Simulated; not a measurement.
# La4Fe4O12, PBE +U: a self-consistent calculation at fixed positions

Program: an electronic-structure code (development build), plane waves with its own PAW datasets. The cell matches entry 1561808 of the Crystallography Open Database, at 1.016 times its volume per atom.

## Input

Lengths are in Å, energies in eV and positions fractional. Keys for the starting density, mixing and convergence are left out.

```yaml
crystal:
  lattice:
    - [2.82932476, 1.6335099, 4.58519183]
    - [-5.65864953, 3.2670198, 9.17038366]
    - [0.0, -3.2670198, 4.58519183]
  atoms:
    - { symbol: La, position: [0.25, 0.125, 0.25] }
    - { symbol: La, position: [0.25, 0.625, 0.25] }
    - { symbol: La, position: [0.75, 0.375, 0.75] }
    - { symbol: La, position: [0.75, 0.875, 0.75] }
    - { symbol: Fe, position: [0.0, 0.0, 0.0], spin: 4.0 }
    - { symbol: Fe, position: [0.0, 0.5, 0.0], spin: 4.0 }
    - { symbol: Fe, position: [0.5, 0.25, 0.5], spin: -4.0 }
    - { symbol: Fe, position: [0.5, 0.75, 0.5], spin: -4.0 }
    - { symbol: O, position: [0.30786, 0.09602, 0.75] }
    - { symbol: O, position: [0.30786, 0.59602, 0.75] }
    - { symbol: O, position: [0.75, 0.15393, 0.19204] }
    - { symbol: O, position: [0.75, 0.65393, 0.19204] }
    - { symbol: O, position: [0.19204, 0.375, 0.30786] }
    - { symbol: O, position: [0.19204, 0.875, 0.30786] }
    - { symbol: O, position: [0.69214, 0.40398, 0.25] }
    - { symbol: O, position: [0.69214, 0.90398, 0.25] }
    - { symbol: O, position: [0.25, 0.34607, 0.80796] }
    - { symbol: O, position: [0.25, 0.84607, 0.80796] }
    - { symbol: O, position: [0.80796, 0.125, 0.69214] }
    - { symbol: O, position: [0.80796, 0.625, 0.69214] }
kpoints:
  mp_grid: { grid: [4, 2, 4], shift: [0.0, 0.0, 0.0] }
magnetization:
  spin_polarized: true
scf:
  occupations: { method: methfessel_paxton, width: 0.0266 }
hamiltonian:
  pseudopotentials: { kind: paw }
  xc: pbe
  hubbard:
    projectors: all-electron-ortho-atomic
    sites: [{ species: Fe, l: d, u_eff: 4.93 }]
basis:
  ecutwfc: 420
```

## Result

- Free energy: -49741.5049 eV per cell, -2487.0752 eV per atom (its zero depends on the PAW datasets)
- Energy extrapolated to zero smearing: -49741.5049 eV per cell
- Valence electrons: 180
- k-points at the start of the run: 20
- Spin: collinear
- Total spin moment of the cell: about 0.0 μB

Electrons near each atom are the smooth valence density's integral over a sphere (radii in Å: La 1.40, Fe 1.40, O 0.95). The spheres may overlap, only waves up to 11 Å⁻¹ are summed, and the values aren't ionic charges. The spin moments are the program's own, from other spheres that don't overlap.

| Atom | Electrons | Spin moment, μB |
|---|---|---|
| La 1 | 8.11 | 0.00 |
| La 2 | 8.11 | 0.00 |
| La 3 | 8.11 | 0.00 |
| La 4 | 8.11 | 0.00 |
| Fe 5 | 15.80 | 3.88 |
| Fe 6 | 15.80 | 3.88 |
| Fe 7 | 15.80 | -3.88 |
| Fe 8 | 15.80 | -3.88 |
| O 9 | 5.69 | 0.00 |
| O 10 | 5.69 | 0.00 |
| O 11 | 5.69 | 0.00 |
| O 12 | 5.69 | 0.00 |
| O 13 | 5.69 | 0.00 |
| O 14 | 5.69 | 0.00 |
| O 15 | 5.69 | 0.00 |
| O 16 | 5.69 | 0.00 |
| O 17 | 5.69 | 0.00 |
| O 18 | 5.69 | 0.00 |
| O 19 | 5.69 | 0.00 |
| O 20 | 5.69 | 0.00 |

Long-wave Fourier components of the smooth valence density, as its integral over the cell times exp(-iG·r), in electrons:

| h k l | d, Å | Re | Im |
|---|---|---|---|
| 1 2 1 | 4.585 | 0.04 | 0.00 |
| 0 2 1 | 3.991 | 45.3 | 0.00 |
| 1 0 1 | 3.991 | 45.3 | 0.00 |
| 1 2 0 | 3.991 | 45.3 | 0.00 |
| 1 -2 0 | 2.829 | 38.0 | 0.00 |
| 0 2 -1 | 2.829 | 38.0 | 0.00 |
| 1 0 -1 | 2.829 | 38.0 | 0.00 |
| 1 4 1 | 2.815 | 42.3 | 0.00 |
| 2 2 1 | 2.815 | 42.3 | 0.00 |
| 1 2 2 | 2.815 | 42.3 | 0.00 |
| 0 4 1 | 2.408 | 21.0 | 0.00 |
| 2 0 1 | 2.408 | -21.0 | 0.00 |
| 1 4 0 | 2.408 | -21.0 | 0.00 |
| 1 0 2 | 2.408 | 21.0 | 0.00 |

This state isn't known to be the ground state.
